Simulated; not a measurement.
# TlI2Ce2, PBEsol: a self-consistent calculation at fixed positions

Program: an electronic-structure code (development build), plane waves with its own PAW datasets. The cell is a known structure type with other elements put in, then strained and with its atoms displaced. It was generated, and needn't be a real material.

## Input

Lengths are in Å, energies in eV and positions fractional. Keys for the starting density, mixing and convergence are left out.

```yaml
crystal:
  lattice:
    - [4.566218, -0.009422, -0.006393]
    - [-2.291269, 3.966446, 0.029839]
    - [-0.01561, 0.075117, 11.052305]
  atoms:
    - { symbol: Tl, position: [0.981442, 0.002664, 0.497937] }
    - { symbol: I, position: [0.340482, 0.663844, 0.849119] }
    - { symbol: I, position: [0.66177, 0.321644, 0.166306] }
    - { symbol: Ce, position: [0.343957, 0.665523, 0.3488] }
    - { symbol: Ce, position: [0.670501, 0.308099, 0.652946] }
kpoints:
  mp_grid: { grid: [5, 5, 2], shift: [0.0, 0.5, 0.0] }
magnetization:
  spin_polarized: false
scf:
  occupations: { method: fermi_dirac }
  lower_state_search: "off"
hamiltonian:
  pseudopotentials: { kind: paw }
  xc: pbesol
basis:
  ecutwfc: 420
```

## Result

- Free energy: -39133.3369 eV per cell, -7826.6674 eV per atom (its zero depends on the PAW datasets)
- Energy extrapolated to zero smearing: -39133.0776 eV per cell
- Valence electrons: 71
- k-points at the start of the run: 26
- Spin: not polarised

Electrons near each atom are the smooth valence density's integral over a sphere (radii in Å: Tl 1.40, I 1.40, Ce 1.40). The spheres may overlap, only waves up to 11 Å⁻¹ are summed, and the values aren't ionic charges.

| Atom | Electrons |
|---|---|
| Tl 1 | 11.57 |
| I 2 | 15.08 |
| I 3 | 15.10 |
| Ce 4 | 9.26 |
| Ce 5 | 9.24 |

Long-wave Fourier components of the smooth valence density, as its integral over the cell times exp(-iG·r), in electrons:

| h k l | d, Å | Re | Im |
|---|---|---|---|
| 0 0 1 | 11.052 | -7.44 | -0.94 |
| 0 0 2 | 5.526 | -6.59 | 1.51 |
| 1 -1 0 | 3.963 | -10.4 | 2.79 |
| 0 1 0 | 3.961 | -8.48 | -1.16 |
| 1 0 0 | 3.949 | -11.1 | 1.45 |
| 0 1 1 | 3.745 | -20.2 | 1.05 |
| 1 -1 -1 | 3.741 | -1.78 | -0.56 |
| 1 0 1 | 3.724 | -3.19 | -1.43 |
| 1 -1 1 | 3.720 | -19.9 | -0.52 |
| 1 0 -1 | 3.714 | -19.9 | -2.37 |
| 0 1 -1 | 3.713 | -2.93 | 0.81 |
| 0 0 3 | 3.684 | -19.9 | 2.88 |
| 0 1 2 | 3.240 | -12.8 | 0.21 |
| 1 -1 -2 | 3.235 | 38.7 | 0.60 |

This state isn't known to be the ground state.
